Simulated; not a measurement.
# Si2Re, revPBE: a self-consistent calculation at fixed positions

Program: an electronic-structure code (development build), plane waves with its own PAW datasets. The cell matches entry 1534882 of the Crystallography Open Database, at 0.980 times its volume per atom.

## Input

Lengths are in Å, energies in eV and positions fractional. Keys for the starting density, mixing and convergence are left out.

```yaml
crystal:
  lattice:
    - [0.0, 3.122977, 0.0]
    - [3.107084, 0.0, 0.0]
    - [1.553542, 1.561488, -3.812833]
  atoms:
    - { symbol: Si, position: [0.339, 0.339, 0.322] }
    - { symbol: Si, position: [0.661, 0.661, 0.678] }
    - { symbol: Re, position: [0.0, 0.0, 0.0] }
kpoints:
  mp_grid: { grid: [6, 6, 5], shift: [0.5, 0.5, 0.5] }
magnetization:
  spin_polarized: false
scf:
  occupations: { method: cold, width: 0.0944 }
  lower_state_search: "off"
hamiltonian:
  pseudopotentials: { kind: paw }
  xc: revpbe
basis:
  ecutwfc: 420
```

## Result

- Free energy: -12153.4977 eV per cell, -4051.1659 eV per atom (its zero depends on the PAW datasets)
- Energy extrapolated to zero smearing: -12153.4969 eV per cell
- Valence electrons: 23
- k-points at the start of the run: 90
- Spin: not polarised

Electrons near each atom are the smooth valence density's integral over a sphere (radii in Å: Si 1.40, Re 1.40). The spheres may overlap, only waves up to 11 Å⁻¹ are summed, and the values aren't ionic charges.

| Atom | Electrons |
|---|---|
| Si 1 | 4.15 |
| Si 2 | 4.15 |
| Re 3 | 14.22 |

Long-wave Fourier components of the smooth valence density, as its integral over the cell times exp(-iG·r), in electrons:

| h k l | d, Å | Re | Im |
|---|---|---|---|
| 0 0 1 | 3.813 | 8.61 | 0.00 |
| 1 0 0 | 2.890 | 6.93 | 0.00 |
| 1 0 1 | 2.890 | 6.93 | 0.00 |
| 0 1 0 | 2.877 | 6.90 | 0.00 |
| 0 1 1 | 2.877 | 6.90 | 0.00 |
| 1 -1 0 | 2.203 | 5.86 | 0.00 |
| 1 1 1 | 2.203 | 5.83 | 0.00 |
| 1 0 2 | 1.971 | 4.34 | 0.00 |
| 1 0 -1 | 1.971 | 4.34 | 0.00 |
| 0 1 2 | 1.967 | 4.32 | 0.00 |
| 0 1 -1 | 1.967 | 4.32 | 0.00 |
| 1 1 0 | 1.907 | 4.13 | 0.00 |
| 1 -1 1 | 1.907 | 4.12 | 0.00 |
| 1 -1 -1 | 1.907 | 4.12 | 0.00 |

This state isn't known to be the ground state.
